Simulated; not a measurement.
# F6AuO2, PBE: a self-consistent calculation at fixed positions

Program: an electronic-structure code (development build), plane waves with its own PAW datasets. The cell is strained, with displaced atoms. It was generated, and needn't be a real material.

## Input

Lengths are in Å, energies in eV and positions fractional. Keys for the starting density, mixing and convergence are left out.

```yaml
crystal:
  lattice:
    - [4.951351, 0.003151, -0.008334]
    - [-1.042759, 4.871167, 0.004363]
    - [-0.064445, -1.016231, 4.905421]
  atoms:
    - { symbol: F, position: [0.324232, 0.953889, 0.190726] }
    - { symbol: F, position: [0.701948, 0.041944, 0.792002] }
    - { symbol: Au, position: [0.004048, 0.999141, 0.002085] }
    - { symbol: F, position: [0.227298, 0.311085, 0.924797] }
    - { symbol: F, position: [0.750654, 0.68944, 0.096313] }
    - { symbol: O, position: [0.448091, 0.57587, 0.4621] }
    - { symbol: O, position: [0.531569, 0.42352, 0.56038] }
    - { symbol: F, position: [0.060516, 0.772843, 0.700304] }
    - { symbol: F, position: [0.895901, 0.261588, 0.316512] }
kpoints:
  mp_grid: { grid: [4, 4, 4], shift: [0.0, 0.5, 0.0] }
magnetization:
  spin_polarized: false
scf:
  occupations: { method: fermi_dirac, width: 0.0109 }
  lower_state_search: "off"
hamiltonian:
  pseudopotentials: { kind: paw }
  xc: pbe
basis:
  ecutwfc: 420
```

## Result

- Free energy: -19117.6863 eV per cell, -2124.1874 eV per atom (its zero depends on the PAW datasets)
- Energy extrapolated to zero smearing: -19117.6820 eV per cell
- Valence electrons: 73
- k-points at the start of the run: 32
- Spin: not polarised

Electrons near each atom are the smooth valence density's integral over a sphere (radii in Å: F 0.96, Au 1.40, O 0.95). The spheres may overlap, only waves up to 11 Å⁻¹ are summed, and the values aren't ionic charges.

| Atom | Electrons |
|---|---|
| F 1 | 6.66 |
| F 2 | 6.68 |
| Au 3 | 19.12 |
| F 4 | 6.72 |
| F 5 | 6.65 |
| O 6 | 6.06 |
| O 7 | 6.05 |
| F 8 | 6.77 |
| F 9 | 6.62 |

Long-wave Fourier components of the smooth valence density, as its integral over the cell times exp(-iG·r), in electrons:

| h k l | d, Å | Re | Im |
|---|---|---|---|
| 0 0 1 | 4.906 | 15.9 | 0.16 |
| 1 0 0 | 4.834 | 12.4 | 1.02 |
| 0 1 0 | 4.771 | 14.0 | 0.15 |
| 1 -1 0 | 3.834 | 18.1 | 0.15 |
| 0 1 -1 | 3.829 | 21.8 | -0.51 |
| 1 0 -1 | 3.547 | 16.5 | -2.54 |
| 1 0 1 | 3.348 | 16.4 | -0.05 |
| 1 -1 1 | 3.208 | 14.2 | 2.07 |
| 0 1 1 | 3.119 | 17.5 | 1.32 |
| 1 1 0 | 3.080 | 13.8 | -0.18 |
| 1 -1 -1 | 2.863 | 13.2 | -2.70 |
| 1 1 -1 | 2.830 | 12.9 | -2.59 |
| 0 0 2 | 2.453 | 4.75 | -1.73 |
| 1 1 1 | 2.432 | -25.5 | 0.08 |

This state isn't known to be the ground state.
